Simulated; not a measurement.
# Rb2FeF6Na, PBE: a self-consistent calculation at fixed positions

Program: an electronic-structure code (development build), plane waves with its own PAW datasets. The cell is a known structure type with other elements put in, at an estimated volume. It was generated, and needn't be a real material.

## Input

Lengths are in Å, energies in eV and positions fractional. Keys for the starting density, mixing and convergence are left out.

```yaml
crystal:
  lattice:
    - [0.0, 4.411256, 4.411256]
    - [4.411256, 0.0, 4.411256]
    - [4.411256, 4.411256, 0.0]
  atoms:
    - { symbol: Rb, position: [0.25, 0.25, 0.25] }
    - { symbol: Rb, position: [0.75, 0.75, 0.75] }
    - { symbol: Fe, position: [0.0, 0.0, 0.0] }
    - { symbol: F, position: [0.7769, 0.2231, 0.2231] }
    - { symbol: F, position: [0.2231, 0.7769, 0.2231] }
    - { symbol: F, position: [0.2231, 0.7769, 0.7769] }
    - { symbol: F, position: [0.7769, 0.2231, 0.7769] }
    - { symbol: F, position: [0.2231, 0.2231, 0.7769] }
    - { symbol: F, position: [0.7769, 0.7769, 0.2231] }
    - { symbol: Na, position: [0.5, 0.5, 0.5] }
kpoints:
  mp_grid: { grid: [4, 4, 4], shift: [0.0, 0.0, 0.0] }
magnetization:
  spin_polarized: false
scf:
  occupations: { method: fermi_dirac }
  lower_state_search: "off"
hamiltonian:
  pseudopotentials: { kind: paw }
  xc: pbe
basis:
  ecutwfc: 420
```

## Result

- Free energy: -17359.8524 eV per cell, -1735.9852 eV per atom (its zero depends on the PAW datasets)
- Energy extrapolated to zero smearing: -17359.7182 eV per cell
- Valence electrons: 85
- k-points at the start of the run: 8
- Spin: not polarised

Electrons near each atom are the smooth valence density's integral over a sphere (radii in Å: Rb 1.40, Fe 1.40, F 0.96, Na 1.40). The spheres may overlap, only waves up to 11 Å⁻¹ are summed, and the values aren't ionic charges.

| Atom | Electrons |
|---|---|
| Rb 1 | 7.44 |
| Rb 2 | 7.44 |
| Fe 3 | 16.01 |
| F 4 | 6.67 |
| F 5 | 6.67 |
| F 6 | 6.67 |
| F 7 | 6.67 |
| F 8 | 6.67 |
| F 9 | 6.67 |
| Na 10 | 8.23 |

Long-wave Fourier components of the smooth valence density, as its integral over the cell times exp(-iG·r), in electrons:

| h k l | d, Å | Re | Im |
|---|---|---|---|
| 0 0 1 | 5.094 | 12.6 | 0.00 |
| 0 1 0 | 5.094 | 12.6 | 0.00 |
| 1 0 0 | 5.094 | 12.6 | 0.00 |
| 1 1 1 | 5.094 | 12.6 | 0.00 |
| 0 1 1 | 4.411 | 22.1 | 0.00 |
| 1 0 1 | 4.411 | 22.1 | 0.00 |
| 1 1 0 | 4.411 | 22.1 | 0.00 |
| 0 1 -1 | 3.119 | 17.0 | 0.00 |
| 1 0 -1 | 3.119 | 17.0 | 0.00 |
| 1 1 2 | 3.119 | 17.0 | 0.00 |
| 1 2 1 | 3.119 | 17.0 | 0.00 |
| 1 -1 0 | 3.119 | 17.0 | 0.00 |
| 2 1 1 | 3.119 | 17.0 | 0.00 |
| 0 1 2 | 2.660 | 2.59 | 0.00 |

This state isn't known to be the ground state.
